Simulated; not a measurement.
# COPH4, r2SCAN: a self-consistent calculation at fixed positions

Program: an electronic-structure code (development build), plane waves with its own PAW datasets. The system is an isolated atom, molecule or cluster in a periodic box.

## Input

Lengths are in Å, energies in eV and positions fractional. Keys for the starting density, mixing and convergence are left out.

```yaml
crystal:
  lattice:
    - [13.202329, 0.0, 0.0]
    - [0.0, 11.841756, 0.0]
    - [0.0, 0.0, 12.276996]
  atoms:
    - { symbol: C, position: [0.503793552, 0.4846234, 0.539766857], spin: 1.0 }
    - { symbol: O, position: [0.609761957, 0.492572445, 0.526199882], spin: 0.0 }
    - { symbol: P, position: [0.443168228, 0.505655413, 0.405611554], spin: 0.0 }
    - { symbol: H, position: [0.477948329, 0.547038204, 0.594388446], spin: 0.0 }
    - { symbol: H, position: [0.625145228, 0.571172023, 0.529814816], spin: 0.0 }
    - { symbol: H, position: [0.380962847, 0.413609399, 0.409661643], spin: 0.0 }
    - { symbol: H, position: [0.374854772, 0.586390601, 0.435656464], spin: 0.0 }
kpoints:
  mp_grid: { grid: [1, 1, 1], shift: [0.0, 0.0, 0.0] }
magnetization:
  spin_polarized: true
scf:
  occupations: { method: fermi_dirac }
hamiltonian:
  pseudopotentials: { kind: paw }
  xc: r2scan
basis:
  ecutwfc: 500
```

## Result

- Free energy: -1640.0369 eV per cell, -234.2910 eV per atom (its zero depends on the PAW datasets)
- Energy extrapolated to zero smearing: -1640.0369 eV per cell
- Valence electrons: 19
- k-points at the start of the run: 1
- Spin: collinear
- Total spin moment of the cell: about 1.0 μB

Electrons near each atom are the smooth valence density's integral over a sphere (radii in Å: C 1.06, O 0.95, P 1.39, H 0.66). The spheres may overlap, only waves up to 11 Å⁻¹ are summed, and the values aren't ionic charges. The spin moments are the program's own, from other spheres that don't overlap.

| Atom | Electrons | Spin moment, μB |
|---|---|---|
| C 1 | 4.35 | 0.16 |
| O 2 | 5.99 | 0.03 |
| P 3 | 5.24 | 0.01 |
| H 4 | 0.94 | 0.00 |
| H 5 | 1.09 | 0.01 |
| H 6 | 0.78 | 0.02 |
| H 7 | 0.79 | 0.01 |

Long-wave Fourier components of the smooth valence density, as its integral over the cell times exp(-iG·r), in electrons:

| h k l | d, Å | Re | Im |
|---|---|---|---|
| 1 0 0 | 13.202 | -15.9 | 1.46 |
| 0 0 1 | 12.277 | -16.9 | -0.95 |
| 0 1 0 | 11.842 | -17.9 | 0.04 |
| 1 0 1 | 8.991 | 11.9 | -1.11 |
| 1 0 -1 | 8.991 | 16.2 | -2.58 |
| 1 1 0 | 8.815 | 15.1 | -1.65 |
| 1 -1 0 | 8.815 | 14.9 | -1.62 |
| 0 1 1 | 8.523 | 15.9 | 0.73 |
| 0 1 -1 | 8.523 | 15.9 | -0.76 |
| 1 1 1 | 7.161 | -11.5 | 1.40 |
| 1 1 -1 | 7.161 | -15.4 | 2.51 |
| 1 -1 1 | 7.161 | -11.2 | 1.39 |
| 1 -1 -1 | 7.161 | -15.1 | 2.60 |
| 2 0 0 | 6.601 | 8.58 | -1.92 |

This state isn't known to be the ground state.
